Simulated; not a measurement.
# FeTiO3, r2SCAN: a self-consistent calculation at fixed positions

Program: an electronic-structure code (development build), plane waves with its own PAW datasets. The cell is a known structure type with other elements put in, at an estimated volume. It was generated, and needn't be a real material.

## Input

Lengths are in Å, energies in eV and positions fractional. Keys for the starting density, mixing and convergence are left out.

```yaml
crystal:
  lattice:
    - [3.51202486, 0.0, 0.0]
    - [0.0, 3.51202486, 0.0]
    - [0.0, 0.0, 3.51202486]
  atoms:
    - { symbol: Fe, position: [0.0, 0.0, 0.0] }
    - { symbol: Ti, position: [0.5, 0.5, 0.5] }
    - { symbol: O, position: [0.5, 0.5, 0.0] }
    - { symbol: O, position: [0.0, 0.5, 0.5] }
    - { symbol: O, position: [0.5, 0.0, 0.5] }
kpoints:
  mp_grid: { grid: [5, 5, 5], shift: [0.0, 0.0, 0.0] }
magnetization:
  spin_polarized: false
scf:
  occupations: { method: tetrahedron }
  lower_state_search: "off"
hamiltonian:
  pseudopotentials: { kind: paw }
  xc: r2scan
basis:
  ecutwfc: 500
```

## Result

- Free energy: -8692.4086 eV per cell, -1738.4817 eV per atom (its zero depends on the PAW datasets)
- Valence electrons: 46
- k-points at the start of the run: 10
- Spin: not polarised

Electrons near each atom are the smooth valence density's integral over a sphere (radii in Å: Fe 1.40, Ti 1.40, O 0.95). The spheres may overlap, only waves up to 11 Å⁻¹ are summed, and the values aren't ionic charges.

| Atom | Electrons |
|---|---|
| Fe 1 | 14.96 |
| Ti 2 | 14.76 |
| O 3 | 5.95 |
| O 4 | 5.95 |
| O 5 | 5.95 |

Long-wave Fourier components of the smooth valence density, as its integral over the cell times exp(-iG·r), in electrons:

| h k l | d, Å | Re | Im |
|---|---|---|---|
| 0 0 1 | 3.512 | -0.73 | 0.00 |
| 0 1 0 | 3.512 | -0.73 | 0.00 |
| 1 0 0 | 3.512 | -0.73 | 0.00 |
| 0 1 1 | 2.483 | 12.3 | 0.00 |
| 0 1 -1 | 2.483 | 12.3 | 0.00 |
| 1 0 1 | 2.483 | 12.3 | 0.00 |
| 1 0 -1 | 2.483 | 12.3 | 0.00 |
| 1 1 0 | 2.483 | 12.3 | 0.00 |
| 1 -1 0 | 2.483 | 12.3 | 0.00 |
| 1 1 1 | 2.028 | 13.1 | 0.00 |
| 1 1 -1 | 2.028 | 13.1 | 0.00 |
| 1 -1 1 | 2.028 | 13.1 | 0.00 |
| 1 -1 -1 | 2.028 | 13.1 | 0.00 |
| 0 0 2 | 1.756 | 19.1 | 0.00 |

A later search on this cell and these settings reached a state 20 meV per atom lower, so the state above isn't the ground state.
